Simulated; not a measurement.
# La2Ni2O2Br2, B3LYP: a self-consistent calculation at fixed positions

Program: an electronic-structure code (development build), plane waves with its own PAW datasets. The cell is a known structure type with other elements put in, then strained and with its atoms displaced. It was generated, and needn't be a real material.

## Input

Lengths are in Å, energies in eV and positions fractional. Keys for the starting density, mixing and convergence are left out.

```yaml
crystal:
  lattice:
    - [4.325379, 0.108535, -0.044311]
    - [0.108535, 4.296474, 0.015963]
    - [-0.088708, 0.031957, 8.883635]
  atoms:
    - { symbol: La, position: [0.325838, 0.220629, 0.177882] }
    - { symbol: La, position: [0.803129, 0.760812, 0.822221] }
    - { symbol: Ni, position: [0.77568, 0.224592, 0.502748] }
    - { symbol: Ni, position: [0.231957, 0.700484, 0.501875] }
    - { symbol: O, position: [0.69156, 0.238638, 0.024508] }
    - { symbol: O, position: [0.255949, 0.740542, 0.989019] }
    - { symbol: Br, position: [0.267968, 0.267953, 0.635105] }
    - { symbol: Br, position: [0.737447, 0.746879, 0.38138] }
kpoints:
  mp_grid: { grid: [3, 3, 1], shift: [0, 0, 0] }
magnetization:
  spin_polarized: false
scf:
  occupations: { method: fermi_dirac, width: 0.0211 }
hamiltonian:
  pseudopotentials: { kind: paw }
  xc: b3lyp
basis:
  ecutwfc: 420
```

## Result

The hybrid ran on the mesh above. Its free energy and density were then corrected to a 4×4×2 mesh, by adding the change that a BLYP run showed between the two meshes.

- Free energy: -30955.5993 eV per cell, -3869.4499 eV per atom (its zero depends on the PAW datasets)
- Valence electrons: 84
- k-points at the start of the run: 5
- Spin: not polarised

Electrons near each atom are the smooth valence density's integral over a sphere (radii in Å: La 1.40, Ni 1.38, O 0.95, Br 1.40). The spheres may overlap, only waves up to 11 Å⁻¹ are summed, and the values aren't ionic charges.

| Atom | Electrons |
|---|---|
| La 1 | 8.18 |
| La 2 | 7.99 |
| Ni 3 | 17.77 |
| Ni 4 | 17.88 |
| O 5 | 5.65 |
| O 6 | 5.58 |
| Br 7 | 6.38 |
| Br 8 | 6.35 |

Long-wave Fourier components of the smooth valence density, as its integral over the cell times exp(-iG·r), in electrons:

| h k l | d, Å | Re | Im |
|---|---|---|---|
| 0 0 1 | 8.882 | -23.4 | 0.43 |
| 0 0 2 | 4.441 | 34.1 | -1.86 |
| 1 0 0 | 4.321 | 0.41 | -0.18 |
| 0 1 0 | 4.292 | -1.23 | -0.46 |
| 1 0 -1 | 3.917 | -3.63 | -4.77 |
| 0 1 1 | 3.877 | -2.07 | -0.68 |
| 1 0 1 | 3.854 | -8.38 | 3.71 |
| 0 1 -1 | 3.853 | 8.58 | 1.31 |
| 1 0 -2 | 3.129 | 12.4 | -3.14 |
| 1 1 0 | 3.125 | 21.8 | 11.3 |
| 0 1 2 | 3.099 | -17.3 | 0.06 |
| 0 1 -2 | 3.074 | 11.9 | 0.55 |
| 1 0 2 | 3.066 | -7.12 | 2.89 |
| 1 -1 0 | 2.971 | -22.9 | 2.87 |

This state isn't known to be the ground state.
